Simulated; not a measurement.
# Ru3B2, PBE: a self-consistent calculation at fixed positions

Program: an electronic-structure code (development build), plane waves with its own PAW datasets. The cell is a crystal's, with a point defect. It was generated, and needn't be a real material.

## Input

Lengths are in Å, energies in eV and positions fractional. Keys for the starting density, mixing and convergence are left out.

```yaml
crystal:
  lattice:
    - [5.604737, -0.014813, 0.030015]
    - [-2.815197, 4.84519, 0.007301]
    - [0.016669, 0.014306, 3.115666]
  atoms:
    - { symbol: Ru, position: [0.579712, 0.986049, 0.426348] }
    - { symbol: Ru, position: [0.484681, 0.496504, 0.418039] }
    - { symbol: Ru, position: [0.034807, 0.571433, 0.528659] }
    - { symbol: B, position: [0.342089, 0.665415, 0.966766] }
    - { symbol: B, position: [0.622329, 0.273659, 0.964257] }
kpoints:
  mp_grid: { grid: [4, 4, 6], shift: [0.0, 0.0, 0.0] }
magnetization:
  spin_polarized: false
scf:
  occupations: { method: gaussian, width: 0.0471 }
  lower_state_search: "off"
hamiltonian:
  pseudopotentials: { kind: paw }
  xc: pbe
basis:
  ecutwfc: 420
```

## Result

- Free energy: -17944.2185 eV per cell, -3588.8437 eV per atom (its zero depends on the PAW datasets)
- Energy extrapolated to zero smearing: -17944.2137 eV per cell
- Valence electrons: 54
- k-points at the start of the run: 52
- Spin: not polarised

Electrons near each atom are the smooth valence density's integral over a sphere (radii in Å: Ru 1.40, B 1.15). The spheres may overlap, only waves up to 11 Å⁻¹ are summed, and the values aren't ionic charges.

| Atom | Electrons |
|---|---|
| Ru 1 | 15.27 |
| Ru 2 | 15.18 |
| Ru 3 | 15.01 |
| B 4 | 3.15 |
| B 5 | 2.74 |

Long-wave Fourier components of the smooth valence density, as its integral over the cell times exp(-iG·r), in electrons:

| h k l | d, Å | Re | Im |
|---|---|---|---|
| 1 -1 0 | 4.861 | -12.7 | 5.43 |
| 1 0 0 | 4.838 | -14.4 | 1.78 |
| 0 1 0 | 4.838 | -13.1 | 6.21 |
| 0 0 1 | 3.115 | -24.4 | -6.95 |
| 2 -1 0 | 2.802 | -11.3 | -9.37 |
| 1 -2 0 | 2.802 | -6.74 | 9.98 |
| 1 1 0 | 2.789 | -4.27 | 10.7 |
| 1 0 1 | 2.636 | 6.34 | 7.41 |
| 0 1 1 | 2.630 | 6.27 | -5.33 |
| 1 -1 1 | 2.628 | 8.70 | -5.43 |
| 1 -1 -1 | 2.617 | 3.33 | -0.06 |
| 0 1 -1 | 2.608 | 6.91 | -3.07 |
| 1 0 -1 | 2.603 | 2.79 | -9.84 |
| 2 -2 0 | 2.430 | 16.7 | -2.42 |

This state isn't known to be the ground state.
